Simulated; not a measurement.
# Ni2Bi4, r2SCAN: a self-consistent calculation at fixed positions

Program: an electronic-structure code (development build), plane waves with its own PAW datasets. The cell is strained, with displaced atoms. It was generated, and needn't be a real material.

## Input

Lengths are in Å, energies in eV and positions fractional. Keys for the starting density, mixing and convergence are left out.

```yaml
crystal:
  lattice:
    - [0.000571, 4.112362, 0.006771]
    - [6.515279, -2.055276, -0.005752]
    - [1.071146, -0.008919, -5.512502]
  atoms:
    - { symbol: Ni, position: [0.212929, 0.442944, 0.651766] }
    - { symbol: Ni, position: [0.820432, 0.504325, 0.341518] }
    - { symbol: Bi, position: [0.447542, 0.8565, 0.26286] }
    - { symbol: Bi, position: [0.575724, 0.15538, 0.674563] }
    - { symbol: Bi, position: [0.11553, 0.339279, 0.174852] }
    - { symbol: Bi, position: [0.837904, 0.699626, 0.819678] }
kpoints:
  mp_grid: { grid: [5, 3, 3], shift: [0.5, 0.5, 0.0] }
magnetization:
  spin_polarized: false
scf:
  occupations: { method: fermi_dirac }
  lower_state_search: "off"
hamiltonian:
  pseudopotentials: { kind: paw }
  xc: r2scan
basis:
  ecutwfc: 500
```

## Result

- Free energy: -61333.2595 eV per cell, -10222.2099 eV per atom (its zero depends on the PAW datasets)
- Energy extrapolated to zero smearing: -61333.2089 eV per cell
- Valence electrons: 96
- k-points at the start of the run: 23
- Spin: not polarised

Electrons near each atom are the smooth valence density's integral over a sphere (radii in Å: Ni 1.38, Bi 1.40). The spheres may overlap, only waves up to 11 Å⁻¹ are summed, and the values aren't ionic charges.

| Atom | Electrons |
|---|---|
| Ni 1 | 17.52 |
| Ni 2 | 17.91 |
| Bi 3 | 12.75 |
| Bi 4 | 12.85 |
| Bi 5 | 12.99 |
| Bi 6 | 12.75 |

Long-wave Fourier components of the smooth valence density, as its integral over the cell times exp(-iG·r), in electrons:

| h k l | d, Å | Re | Im |
|---|---|---|---|
| 0 1 0 | 6.396 | -28.3 | -4.71 |
| 0 0 1 | 5.512 | -14.3 | -1.49 |
| 0 1 1 | 4.636 | 13.5 | 8.69 |
| 1 0 0 | 3.916 | 4.41 | 2.13 |
| 1 -1 0 | 3.914 | -13.3 | 4.00 |
| 0 1 -1 | 3.829 | 5.94 | 4.23 |
| 1 -1 -1 | 3.288 | 9.79 | -9.09 |
| 1 0 1 | 3.279 | 7.83 | -2.87 |
| 0 2 0 | 3.198 | 9.16 | 11.5 |
| 1 0 -1 | 3.112 | -0.99 | 2.71 |
| 1 -1 1 | 3.102 | 7.58 | 11.6 |
| 0 2 1 | 3.029 | 0.81 | -7.44 |
| 1 1 0 | 2.961 | -32.3 | -0.83 |
| 1 -2 0 | 2.959 | -16.9 | -5.32 |

This state isn't known to be the ground state.
